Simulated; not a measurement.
# Se2Sc2, r2SCAN: a self-consistent calculation at fixed positions

Program: an electronic-structure code (development build), plane waves with its own PAW datasets. The cell is disordered. It was generated, and needn't be a real material.

## Input

Lengths are in Å, energies in eV and positions fractional. Keys for the starting density, mixing and convergence are left out.

```yaml
crystal:
  lattice:
    - [5.295769, 0.442382, -0.228804]
    - [0.271969, 3.886932, -0.057285]
    - [0.145679, -0.425964, 4.493766]
  atoms:
    - { symbol: Se, position: [0.823618, 0.347449, 0.297612] }
    - { symbol: Se, position: [0.477515, 0.39444, 0.81705] }
    - { symbol: Sc, position: [0.876328, 0.809397, 0.817135] }
    - { symbol: Sc, position: [0.289482, 0.848541, 0.329577] }
kpoints:
  mp_grid: { grid: [4, 5, 4], shift: [0.0, 0.0, 0.0] }
magnetization:
  spin_polarized: false
scf:
  occupations: { method: fermi_dirac, width: 0.0384 }
  lower_state_search: "off"
hamiltonian:
  pseudopotentials: { kind: paw }
  xc: r2scan
basis:
  ecutwfc: 500
```

## Result

- Free energy: -15241.3681 eV per cell, -3810.3420 eV per atom (its zero depends on the PAW datasets)
- Energy extrapolated to zero smearing: -15241.3563 eV per cell
- Valence electrons: 54
- k-points at the start of the run: 42
- Spin: not polarised

Electrons near each atom are the smooth valence density's integral over a sphere (radii in Å: Se 1.40, Sc 1.40). The spheres may overlap, only waves up to 11 Å⁻¹ are summed, and the values aren't ionic charges.

| Atom | Electrons |
|---|---|
| Se 1 | 15.09 |
| Se 2 | 15.10 |
| Sc 3 | 9.40 |
| Sc 4 | 9.34 |

Long-wave Fourier components of the smooth valence density, as the integral over the cell of the density times exp(-iG·r), in electrons:

| h k l | d, Å | Re | Im |
|---|---|---|---|
| 1 0 0 | 5.256 | -3.42 | 8.13 |
| 0 0 1 | 4.491 | 0.94 | -0.25 |
| 0 1 0 | 3.830 | -9.99 | -4.78 |
| 1 0 -1 | 3.418 | -4.83 | 11.2 |
| 1 0 1 | 3.410 | -2.21 | -8.36 |
| 1 1 0 | 3.347 | 15.4 | -0.74 |
| 0 1 -1 | 3.078 | 0.80 | 2.85 |
| 1 -1 0 | 2.893 | -1.35 | -11.6 |
| 1 1 -1 | 2.812 | 23.3 | 13.9 |
| 0 1 1 | 2.774 | -5.40 | -2.96 |
| 2 0 0 | 2.628 | -1.21 | 18.9 |
| 1 1 1 | 2.571 | -24.0 | 6.09 |
| 1 -1 1 | 2.523 | 13.9 | 24.1 |
| 1 -1 -1 | 2.350 | 6.83 | -25.3 |

This state isn't known to be the ground state.
